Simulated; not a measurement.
# Ti2N2Br2, a composed functional: a self-consistent calculation at fixed positions

Program: an electronic-structure code (development build), plane waves with its own PAW datasets. The cell is strained, with displaced atoms. It was generated, and needn't be a real material.

## Input

Lengths are in Å, energies in eV and positions fractional. Keys for the starting density, mixing and convergence are left out.

```yaml
crystal:
  lattice:
    - [3.942277, 0.009078, 0.015214]
    - [0.007742, 3.397529, -0.030114]
    - [0.032279, -0.07492, 8.30099]
  atoms:
    - { symbol: Ti, position: [0.013332, 0.499038, 0.079421], spin: 1.0 }
    - { symbol: Ti, position: [0.533206, 0.999234, 0.91589], spin: 1.0 }
    - { symbol: "N", position: [0.005861, 0.972825, 0.957481], spin: 0.0 }
    - { symbol: "N", position: [0.500528, 0.517732, 0.057224], spin: 0.0 }
    - { symbol: Br, position: [0.987418, 0.990473, 0.333728], spin: 0.0 }
    - { symbol: Br, position: [0.478381, 0.505977, 0.673595], spin: 0.0 }
kpoints:
  mp_grid: { grid: [3, 3, 1], shift: [0, 0, 0] }
magnetization:
  spin_polarized: true
scf:
  occupations: { method: cold, width: 0.0673 }
hamiltonian:
  pseudopotentials: { kind: paw }
  xc:
    exchange: pbe
    correlation: pbe
    exx: { coeff: 0.196, omega: 0.155 }
basis:
  ecutwfc: 420
```

## Result

The hybrid ran on the mesh above. Its free energy and density were then corrected to a 5×5×2 mesh, by adding the change that a PBE run showed between the two meshes.

- Free energy: -11343.8127 eV per cell, -1890.6354 eV per atom (its zero depends on the PAW datasets)
- Valence electrons: 48
- k-points at the start of the run: 5
- Spin: collinear, with every site's spin moment under 0.01 μB

Electrons near each atom are the smooth valence density's integral over a sphere (radii in Å: Ti 1.40, N 1.02, Br 1.40). The spheres may overlap, only waves up to 11 Å⁻¹ are summed, and the values aren't ionic charges.

| Atom | Electrons |
|---|---|
| Ti 1 | 11.63 |
| Ti 2 | 11.44 |
| N 3 | 5.09 |
| N 4 | 5.01 |
| Br 5 | 6.08 |
| Br 6 | 6.10 |

Long-wave Fourier components of the smooth valence density, as the integral over the cell of the density times exp(-iG·r), in electrons:

| h k l | d, Å | Re | Im |
|---|---|---|---|
| 0 0 1 | 8.300 | 22.1 | -0.05 |
| 0 0 2 | 4.150 | 11.0 | -0.10 |
| 1 0 0 | 3.942 | 0.19 | 0.69 |
| 1 0 1 | 3.572 | -0.23 | -11.1 |
| 1 0 -1 | 3.550 | 0.61 | 12.6 |
| 0 1 0 | 3.397 | -0.03 | 1.43 |
| 0 1 -1 | 3.164 | -0.16 | -3.11 |
| 0 1 1 | 3.124 | -0.17 | 4.78 |
| 1 0 2 | 2.869 | -1.13 | -3.06 |
| 1 0 -2 | 2.847 | 3.07 | 3.93 |
| 0 0 3 | 2.767 | 9.20 | -0.85 |
| 0 1 -2 | 2.652 | 0.32 | -17.7 |
| 0 1 2 | 2.606 | 0.01 | 18.5 |
| 1 1 0 | 2.579 | -2.35 | 2.32 |

This state isn't known to be the ground state. A hybrid can settle in a wrong state on a partly filled d or f shell, so these values are doubtful.
